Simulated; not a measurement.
# Sm2B4, PBE: a self-consistent calculation at fixed positions

Program: an electronic-structure code (development build), plane waves with its own PAW datasets. The cell is a known structure type with other elements put in, at an estimated volume. It was generated, and needn't be a real material.

## Input

Lengths are in Å, energies in eV and positions fractional. Keys for the starting density, mixing and convergence are left out.

```yaml
crystal:
  lattice:
    - [1.73944362, 3.01280633, 0.0]
    - [5.21832885, -3.01280633, 0.0]
    - [0.0, 0.0, 3.55074474]
  atoms:
    - { symbol: Sm, position: [0.0, 0.0, 0.0], spin: 5.0 }
    - { symbol: Sm, position: [0.5, 0.5, 0.0], spin: 5.0 }
    - { symbol: B, position: [0.0, 0.3333, 0.5] }
    - { symbol: B, position: [0.5, 0.8333, 0.5] }
    - { symbol: B, position: [0.49995, 0.16665, 0.5] }
    - { symbol: B, position: [0.99995, 0.66665, 0.5] }
kpoints:
  mp_grid: { grid: [5, 3, 5], shift: [0.0, 0.0, 0.0] }
magnetization:
  spin_polarized: true
scf:
  occupations: { method: fermi_dirac }
hamiltonian:
  pseudopotentials: { kind: paw }
  xc: pbe
basis:
  ecutwfc: 420
```

## Result

- Free energy: -17112.9112 eV per cell, -2852.1519 eV per atom (its zero depends on the PAW datasets)
- Energy extrapolated to zero smearing: -17112.6696 eV per cell
- Valence electrons: 44
- k-points at the start of the run: 24
- Spin: collinear
- Total spin moment of the cell: about 11.1 μB

Electrons near each atom are the smooth valence density's integral over a sphere (radii in Å: Sm 1.40, B 1.15). The spheres may overlap, only waves up to 11 Å⁻¹ are summed, and the values aren't ionic charges. The spin moments are the program's own, from other spheres that don't overlap.

| Atom | Electrons | Spin moment, μB |
|---|---|---|
| Sm 1 | 14.00 | 5.20 |
| Sm 2 | 14.00 | 5.20 |
| B 3 | 2.82 | -0.01 |
| B 4 | 2.82 | -0.01 |
| B 5 | 2.82 | -0.01 |
| B 6 | 2.82 | -0.01 |

Long-wave Fourier components of the smooth valence density, as its integral over the cell times exp(-iG·r), in electrons:

| h k l | d, Å | Re | Im |
|---|---|---|---|
| 0 0 1 | 3.551 | 13.3 | 0.00 |
| 1 -1 0 | 3.013 | 14.6 | 0.00 |
| 1 1 0 | 3.013 | 14.6 | 0.00 |
| 0 2 0 | 3.013 | 14.6 | 0.00 |
| 1 -1 1 | 2.297 | 14.2 | 0.00 |
| 1 -1 -1 | 2.297 | 14.2 | 0.00 |
| 1 1 1 | 2.297 | 14.2 | 0.00 |
| 1 1 -1 | 2.297 | 14.2 | 0.00 |
| 0 2 1 | 2.297 | 14.2 | 0.00 |
| 0 2 -1 | 2.297 | 14.2 | 0.00 |
| 0 0 2 | 1.775 | 8.82 | 0.00 |
| 2 0 0 | 1.739 | 8.35 | 0.00 |
| 1 -3 0 | 1.739 | 8.36 | 0.00 |
| 1 3 0 | 1.739 | 8.36 | 0.00 |

This state isn't known to be the ground state. An open f shell has many self-consistent states, and a run often ends in a higher one.
